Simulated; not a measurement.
# S4Cu4As2, PBEsol +U: a self-consistent calculation at fixed positions

Program: an electronic-structure code (development build), plane waves with its own PAW datasets. The cell is a known structure type with other elements put in, at an estimated volume. It was generated, and needn't be a real material.

## Input

Lengths are in Å, energies in eV and positions fractional. Keys for the starting density, mixing and convergence are left out.

```yaml
crystal:
  lattice:
    - [6.32031999, 0.0, 0.0]
    - [0.0, 3.08996785, 0.0]
    - [-2.41870781, 0.0, 8.75539785]
  atoms:
    - { symbol: S, position: [0.2783, 0.25, 0.9891] }
    - { symbol: S, position: [0.7217, 0.75, 0.0109] }
    - { symbol: Cu, position: [0.6645, 0.25, 0.4802] }
    - { symbol: Cu, position: [0.3355, 0.75, 0.5198] }
    - { symbol: As, position: [0.9971, 0.25, 0.3378] }
    - { symbol: As, position: [0.0029, 0.75, 0.6622] }
    - { symbol: S, position: [0.526, 0.25, 0.6933] }
    - { symbol: S, position: [0.474, 0.75, 0.3067] }
    - { symbol: Cu, position: [0.8943, 0.25, 0.8857] }
    - { symbol: Cu, position: [0.1057, 0.75, 0.1143] }
kpoints:
  mp_grid: { grid: [3, 6, 2], shift: [0.0, 0.5, 0.0] }
magnetization:
  spin_polarized: true
scf:
  occupations: { method: fermi_dirac }
hamiltonian:
  pseudopotentials: { kind: paw }
  xc: pbesol
  hubbard:
    projectors: all-electron-ortho-atomic
    sites:
      - { species: Cu, l: d, u_eff: 1.18 }
      - { species: S, l: p, u_eff: 0.0 }
    v: [{ species: [Cu, S], l: [d, p], v: 0.49, r_cut: 2.765 }]
basis:
  ecutwfc: 420
```

## Result

- Free energy: -39517.9337 eV per cell, -3951.7934 eV per atom (its zero depends on the PAW datasets)
- Energy extrapolated to zero smearing: -39517.8346 eV per cell
- Valence electrons: 130
- k-points at the start of the run: 12
- Spin: collinear, with every site's spin moment under 0.01 μB

Electrons near each atom are the smooth valence density's integral over a sphere (radii in Å: S 1.32, Cu 1.40, As 1.40). The spheres may overlap, only waves up to 11 Å⁻¹ are summed, and the values aren't ionic charges.

| Atom | Electrons |
|---|---|
| S 1 | 5.14 |
| S 2 | 5.14 |
| Cu 3 | 18.76 |
| Cu 4 | 18.76 |
| As 5 | 13.61 |
| As 6 | 13.61 |
| S 7 | 5.26 |
| S 8 | 5.26 |
| Cu 9 | 18.74 |
| Cu 10 | 18.74 |

Long-wave Fourier components of the smooth valence density, as its integral over the cell times exp(-iG·r), in electrons:

| h k l | d, Å | Re | Im |
|---|---|---|---|
| 0 0 1 | 8.755 | -16.5 | 0.00 |
| 1 0 0 | 6.092 | 24.9 | 0.00 |
| 1 0 -1 | 5.773 | 37.1 | 0.00 |
| 1 0 1 | 4.473 | 15.0 | 0.00 |
| 0 0 2 | 4.378 | 27.5 | 0.00 |
| 1 0 -2 | 4.112 | 6.37 | 0.00 |
| 1 0 2 | 3.177 | -41.0 | 0.00 |
| 2 0 -1 | 3.149 | 21.7 | 0.00 |
| 2 0 0 | 3.046 | 13.3 | 0.00 |
| 1 0 -3 | 2.957 | 20.1 | 0.00 |
| 0 0 3 | 2.918 | -14.0 | 0.00 |
| 0 1 1 | 2.914 | 3.60 | 0.00 |
| 0 1 -1 | 2.914 | -3.60 | 0.00 |
| 2 0 -2 | 2.886 | -5.65 | 0.00 |

This state isn't known to be the ground state.
